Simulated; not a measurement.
# O, PBE: a self-consistent calculation at fixed positions

Program: an electronic-structure code (development build), plane waves with its own PAW datasets. The system is an isolated atom, molecule or cluster in a periodic box.

## Input

Lengths are in Å, energies in eV and positions fractional. Keys for the starting density, mixing and convergence are left out.

```yaml
crystal:
  lattice:
    - [9.537934, 0.0, 0.0]
    - [0.0, 7.390501, 0.0]
    - [0.0, 0.0, 9.661075]
  atoms:
    - { symbol: O, position: [0.056248, 0.426432, 0.069879] }
kpoints:
  mp_grid: { grid: [1, 1, 1], shift: [0.0, 0.0, 0.0] }
magnetization:
  spin_polarized: false
scf:
  occupations: { method: fermi_dirac }
  lower_state_search: "off"
hamiltonian:
  pseudopotentials: { kind: paw }
  xc: pbe
basis:
  ecutwfc: 420
```

## Result

- Free energy: -560.3388 eV per cell, -560.3388 eV per atom (its zero depends on the PAW datasets)
- Energy extrapolated to zero smearing: -560.1479 eV per cell
- Valence electrons: 6
- k-points at the start of the run: 1
- Spin: not polarised

Electrons near each atom are the smooth valence density's integral over a sphere (radii in Å: O 0.95). The spheres may overlap, only waves up to 11 Å⁻¹ are summed, and the values aren't ionic charges.

| Atom | Electrons |
|---|---|
| O 1 | 5.00 |

Long-wave Fourier components of the smooth valence density, as its integral over the cell times exp(-iG·r), in electrons:

| h k l | d, Å | Re | Im |
|---|---|---|---|
| 0 0 1 | 9.661 | 5.23 | -2.46 |
| 1 0 0 | 9.538 | 5.41 | -2.00 |
| 0 1 0 | 7.391 | -5.03 | -2.51 |
| 1 0 1 | 6.787 | 3.90 | -3.96 |
| 1 0 -1 | 6.787 | 5.54 | 0.48 |
| 0 1 1 | 5.870 | -5.42 | -0.13 |
| 0 1 -1 | 5.870 | -3.36 | -4.25 |
| 1 1 0 | 5.842 | -5.38 | -0.59 |
| 1 -1 0 | 5.842 | -3.71 | 3.94 |
| 1 1 1 | 4.999 | -4.94 | 1.69 |
| 1 1 -1 | 4.999 | -4.46 | -2.72 |
| 1 -1 1 | 4.999 | -1.62 | 4.96 |
| 1 -1 -1 | 4.999 | -4.86 | 1.92 |
| 0 0 2 | 4.830 | 3.30 | -3.98 |

This state isn't known to be the ground state.
